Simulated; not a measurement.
# B12Be4, r2SCAN: a self-consistent calculation at fixed positions

Program: an electronic-structure code (development build), plane waves with its own PAW datasets. The cell is a known structure type with other elements put in, at an estimated volume. It was generated, and needn't be a real material.

## Input

Lengths are in Å, energies in eV and positions fractional. Keys for the starting density, mixing and convergence are left out.

```yaml
crystal:
  lattice:
    - [0.0, 2.811889, 0.0]
    - [6.413987, -1.405945, 0.0]
    - [1.350677, 0.0, -6.420543]
  atoms:
    - { symbol: B, position: [0.0, 0.0, 0.8491] }
    - { symbol: B, position: [0.875, 0.75, 0.6494] }
    - { symbol: B, position: [0.5, 0.0, 0.0991] }
    - { symbol: B, position: [0.75, 0.5, 0.9497] }
    - { symbol: Be, position: [0.0, 0.0, 0.3491] }
    - { symbol: B, position: [0.25, 0.5, 0.6997] }
    - { symbol: B, position: [0.125, 0.25, 0.5] }
    - { symbol: Be, position: [0.375, 0.75, 0.8994] }
    - { symbol: B, position: [0.25, 0.5, 0.1997] }
    - { symbol: B, position: [0.625, 0.25, 0.75] }
    - { symbol: B, position: [0.5, 0.0, 0.5991] }
    - { symbol: Be, position: [0.75, 0.5, 0.4497] }
    - { symbol: B, position: [0.625, 0.25, 0.275] }
    - { symbol: B, position: [0.375, 0.75, 0.3994] }
    - { symbol: Be, position: [0.125, 0.25, 0.0] }
    - { symbol: B, position: [0.875, 0.75, 0.1494] }
kpoints:
  mp_grid: { grid: [7, 3, 3], shift: [0.5, 0.0, 0.0] }
magnetization:
  spin_polarized: false
scf:
  occupations: { method: fermi_dirac, width: 0.023 }
  lower_state_search: "off"
hamiltonian:
  pseudopotentials: { kind: paw }
  xc: r2scan
basis:
  ecutwfc: 500
```

## Result

- Free energy: -2233.6055 eV per cell, -139.6003 eV per atom (its zero depends on the PAW datasets)
- Energy extrapolated to zero smearing: -2233.6016 eV per cell
- Valence electrons: 44
- k-points at the start of the run: 32
- Spin: not polarised

Electrons near each atom are the smooth valence density's integral over a sphere (radii in Å: B 1.15, Be 1.31). The spheres may overlap, only waves up to 11 Å⁻¹ are summed, and the values aren't ionic charges.

| Atom | Electrons |
|---|---|
| B 1 | 2.80 |
| B 2 | 2.81 |
| B 3 | 2.81 |
| B 4 | 2.77 |
| Be 5 | 2.70 |
| B 6 | 2.81 |
| B 7 | 2.88 |
| Be 8 | 2.65 |
| B 9 | 2.80 |
| B 10 | 2.80 |
| B 11 | 2.81 |
| Be 12 | 2.69 |
| B 13 | 2.85 |
| B 14 | 2.79 |
| Be 15 | 2.59 |
| B 16 | 2.81 |

Long-wave Fourier components of the smooth valence density, as its integral over the cell times exp(-iG·r), in electrons:

| h k l | d, Å | Re | Im |
|---|---|---|---|
| 0 0 1 | 6.420 | -0.65 | 0.53 |
| 0 1 1 | 5.036 | 0.24 | 0.99 |
| 0 1 -1 | 4.087 | -0.82 | 0.06 |
| 0 0 2 | 3.210 | -1.29 | -1.41 |
| 0 2 0 | 3.138 | 0.01 | -0.02 |
| 0 1 2 | 3.131 | 2.10 | 0.19 |
| 0 2 1 | 3.081 | 2.74 | 1.25 |
| 1 0 0 | 2.744 | -0.67 | 0.28 |
| 1 -1 0 | 2.744 | -0.67 | -0.28 |
| 0 1 -2 | 2.646 | -0.27 | 0.58 |
| 0 2 -1 | 2.615 | 2.35 | -1.10 |
| 1 0 1 | 2.565 | -0.07 | 2.01 |
| 1 -1 -1 | 2.565 | -0.07 | -2.02 |
| 0 2 2 | 2.518 | 0.48 | -0.70 |

This state isn't known to be the ground state.
